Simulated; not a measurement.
# Ca2RuO4, a composed functional: a self-consistent calculation at fixed positions

Program: an electronic-structure code (development build), plane waves with its own PAW datasets. The cell is a known structure type with other elements put in, at an estimated volume. It was generated, and needn't be a real material.

## Input

Lengths are in Å, energies in eV and positions fractional. Keys for the starting density, mixing and convergence are left out.

```yaml
crystal:
  lattice:
    - [0.0, 3.73265, 0.0]
    - [3.73265, 0.0, 0.0]
    - [1.866325, 1.866325, -6.147769]
  atoms:
    - { symbol: Ca, position: [0.1468, 0.1468, 0.7064] }
    - { symbol: Ca, position: [0.8532, 0.8532, 0.2936] }
    - { symbol: Ru, position: [0.5, 0.5, 0.0] }
    - { symbol: O, position: [0.5, 0.0, 0.0] }
    - { symbol: O, position: [0.0, 0.5, 0.0] }
    - { symbol: O, position: [0.3389, 0.3389, 0.3222] }
    - { symbol: O, position: [0.6611, 0.6611, 0.6778] }
kpoints:
  mp_grid: { grid: [3, 3, 2], shift: [0, 0, 0] }
magnetization:
  spin_polarized: false
scf:
  occupations: { method: fermi_dirac }
hamiltonian:
  pseudopotentials: { kind: paw }
  xc:
    exchange: pbe
    correlation: pbe
    exx: { coeff: 0.197, omega: 0.205 }
basis:
  ecutwfc: 420
```

## Result

The hybrid ran on the mesh above. Its free energy and density were then corrected to a 5×5×3 mesh, by adding the change that a PBE run showed between the two meshes.

- Free energy: -11788.0663 eV per cell, -1684.0095 eV per atom (its zero depends on the PAW datasets)
- Valence electrons: 60
- k-points at the start of the run: 8
- Spin: not polarised

Electrons near each atom are the smooth valence density's integral over a sphere (radii in Å: Ca 1.40, Ru 1.40, O 0.95). The spheres may overlap, only waves up to 11 Å⁻¹ are summed, and the values aren't ionic charges.

| Atom | Electrons |
|---|---|
| Ca 1 | 8.44 |
| Ca 2 | 8.44 |
| Ru 3 | 16.57 |
| O 4 | 5.89 |
| O 5 | 5.89 |
| O 6 | 5.70 |
| O 7 | 5.70 |

Long-wave Fourier components of the smooth valence density, as its integral over the cell times exp(-iG·r), in electrons:

| h k l | d, Å | Re | Im |
|---|---|---|---|
| 0 0 1 | 6.148 | 15.6 | 0.00 |
| 0 1 0 | 3.572 | -8.43 | 0.00 |
| 0 1 1 | 3.572 | -8.43 | 0.00 |
| 1 0 0 | 3.572 | -8.43 | 0.00 |
| 1 0 1 | 3.572 | -8.43 | 0.00 |
| 0 0 2 | 3.074 | 3.26 | 0.00 |
| 0 1 2 | 2.760 | -9.88 | 0.00 |
| 0 1 -1 | 2.760 | -9.88 | 0.00 |
| 1 0 2 | 2.760 | -9.88 | 0.00 |
| 1 0 -1 | 2.760 | -9.88 | 0.00 |
| 1 1 1 | 2.639 | 18.4 | 0.00 |
| 1 -1 0 | 2.639 | 18.5 | 0.00 |
| 1 1 0 | 2.425 | -5.92 | 0.00 |
| 1 1 2 | 2.425 | -5.92 | 0.00 |

This state isn't known to be the ground state.
